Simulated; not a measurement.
# Cs2NaVCl6, r2SCAN: a self-consistent calculation at fixed positions

Program: an electronic-structure code (development build), plane waves with its own PAW datasets. The cell is strained, with displaced atoms. It was generated, and needn't be a real material.

## Input

Lengths are in Å, energies in eV and positions fractional. Keys for the starting density, mixing and convergence are left out.

```yaml
crystal:
  lattice:
    - [-0.022101, 5.15103, 5.1647]
    - [5.083764, -0.001209, 5.143808]
    - [5.11444, 5.160813, -0.031885]
  atoms:
    - { symbol: Cs, position: [0.198179, 0.273106, 0.234124] }
    - { symbol: Cs, position: [0.759443, 0.71322, 0.745751] }
    - { symbol: Na, position: [0.43703, 0.524793, 0.530372] }
    - { symbol: V, position: [0.99329, 0.970662, 0.990115] }
    - { symbol: Cl, position: [0.268032, 0.747546, 0.727613] }
    - { symbol: Cl, position: [0.736897, 0.253529, 0.739226] }
    - { symbol: Cl, position: [0.782411, 0.260379, 0.2302] }
    - { symbol: Cl, position: [0.227045, 0.803387, 0.208836] }
    - { symbol: Cl, position: [0.723201, 0.79184, 0.255988] }
    - { symbol: Cl, position: [0.201893, 0.212865, 0.810121] }
kpoints:
  mp_grid: { grid: [3, 3, 3], shift: [0.5, 0.0, 0.5] }
magnetization:
  spin_polarized: false
scf:
  occupations: { method: fermi_dirac }
  lower_state_search: "off"
hamiltonian:
  pseudopotentials: { kind: paw }
  xc: r2scan
basis:
  ecutwfc: 500
```

## Result

- Free energy: -22295.9595 eV per cell, -2229.5960 eV per atom (its zero depends on the PAW datasets)
- Energy extrapolated to zero smearing: -22295.7775 eV per cell
- Valence electrons: 82
- k-points at the start of the run: 14
- Spin: not polarised

Electrons near each atom are the smooth valence density's integral over a sphere (radii in Å: Cs 1.40, Na 1.40, V 1.40, Cl 1.28). The spheres may overlap, only waves up to 11 Å⁻¹ are summed, and the values aren't ionic charges.

| Atom | Electrons |
|---|---|
| Cs 1 | 6.70 |
| Cs 2 | 6.69 |
| Na 3 | 8.54 |
| V 4 | 11.84 |
| Cl 5 | 6.30 |
| Cl 6 | 6.22 |
| Cl 7 | 6.23 |
| Cl 8 | 6.27 |
| Cl 9 | 6.24 |
| Cl 10 | 6.28 |

Long-wave Fourier components of the smooth valence density, as the integral over the cell of the density times exp(-iG·r), in electrons:

| h k l | d, Å | Re | Im |
|---|---|---|---|
| 0 0 1 | 5.969 | 6.73 | 1.97 |
| 1 0 0 | 5.954 | 7.88 | -2.06 |
| 0 1 0 | 5.922 | 4.85 | 2.66 |
| 1 1 1 | 5.920 | 2.41 | 2.62 |
| 1 1 0 | 5.170 | 18.1 | -2.95 |
| 1 0 1 | 5.157 | 18.5 | -2.62 |
| 0 1 1 | 5.110 | 16.9 | -5.11 |
| 0 1 -1 | 3.655 | 17.0 | 1.16 |
| 1 0 -1 | 3.653 | 15.8 | 2.76 |
| 2 1 1 | 3.647 | 14.2 | 3.12 |
| 1 1 2 | 3.633 | 14.8 | -0.14 |
| 1 -1 0 | 3.627 | 14.0 | 3.90 |
| 1 2 1 | 3.616 | 14.7 | 5.64 |
| 1 1 -1 | 3.125 | 0.86 | -3.50 |

This state isn't known to be the ground state.
